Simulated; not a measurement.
# NaNO2, a composed functional: a self-consistent calculation at fixed positions

Program: an electronic-structure code (development build), plane waves with its own PAW datasets. The cell matches entry 1010525 of the Crystallography Open Database, at 1.035 times its volume per atom.

## Input

Lengths are in Å, energies in eV and positions fractional. Keys for the starting density, mixing and convergence are left out.

```yaml
crystal:
  lattice:
    - [-1.79553349, 2.8121595, 2.71606052]
    - [1.79553349, -2.8121595, 2.71606052]
    - [1.79553349, 2.8121595, -2.71606052]
  atoms:
    - { symbol: Na, position: [0.583, 0.0, 0.583] }
    - { symbol: "N", position: [0.083, 0.0, 0.083] }
    - { symbol: O, position: [0.194, 0.194, 0.0] }
    - { symbol: O, position: [0.806, 0.806, 0.0] }
kpoints:
  mp_grid: { grid: [3, 4, 4], shift: [0, 0, 0] }
magnetization:
  spin_polarized: false
scf:
  occupations: { method: fermi_dirac }
hamiltonian:
  pseudopotentials: { kind: paw }
  xc:
    exchange: pbe
    correlation: pbe
    exx: [{ coeff: 0.394, omega: 0.459 }, { coeff: 0.051 }]
basis:
  ecutwfc: 420
```

## Result

The hybrid ran on the mesh above. Its free energy and density were then corrected to a 5×6×6 mesh, by adding the change that a PBE run showed between the two meshes.

- Free energy: -3001.4531 eV per cell, -750.3633 eV per atom (its zero depends on the PAW datasets)
- Valence electrons: 26
- k-points at the start of the run: 26
- Spin: not polarised

Electrons near each atom are the smooth valence density's integral over a sphere (radii in Å: Na 1.40, N 1.02, O 0.95). The spheres may overlap, only waves up to 11 Å⁻¹ are summed, and the values aren't ionic charges.

| Atom | Electrons |
|---|---|
| Na 1 | 8.24 |
| N 2 | 6.87 |
| O 3 | 6.25 |
| O 4 | 6.25 |

Long-wave Fourier components of the smooth valence density, as its integral over the cell times exp(-iG·r), in electrons:

| h k l | d, Å | Re | Im |
|---|---|---|---|
| 0 1 -1 | 3.907 | 0.23 | -1.66 |
| 1 0 0 | 3.907 | 0.23 | 1.66 |
| 0 0 1 | 3.027 | 5.83 | 1.67 |
| 1 -1 0 | 3.027 | 5.83 | 1.67 |
| 0 1 0 | 2.996 | 12.9 | 0.00 |
| 1 0 -1 | 2.996 | 12.9 | 0.00 |
| 1 -1 1 | 2.812 | 12.8 | -8.13 |
| 1 1 -1 | 2.716 | 2.80 | 0.00 |
| 1 0 1 | 2.050 | 5.64 | -6.42 |
| 0 1 -2 | 2.050 | 5.64 | 6.42 |
| 1 -2 1 | 2.050 | 5.64 | -6.42 |
| 2 -1 0 | 2.050 | 5.64 | -6.42 |
| 0 2 -1 | 2.022 | -7.77 | -1.57 |
| 1 1 0 | 2.022 | -7.77 | 1.57 |

This state isn't known to be the ground state.
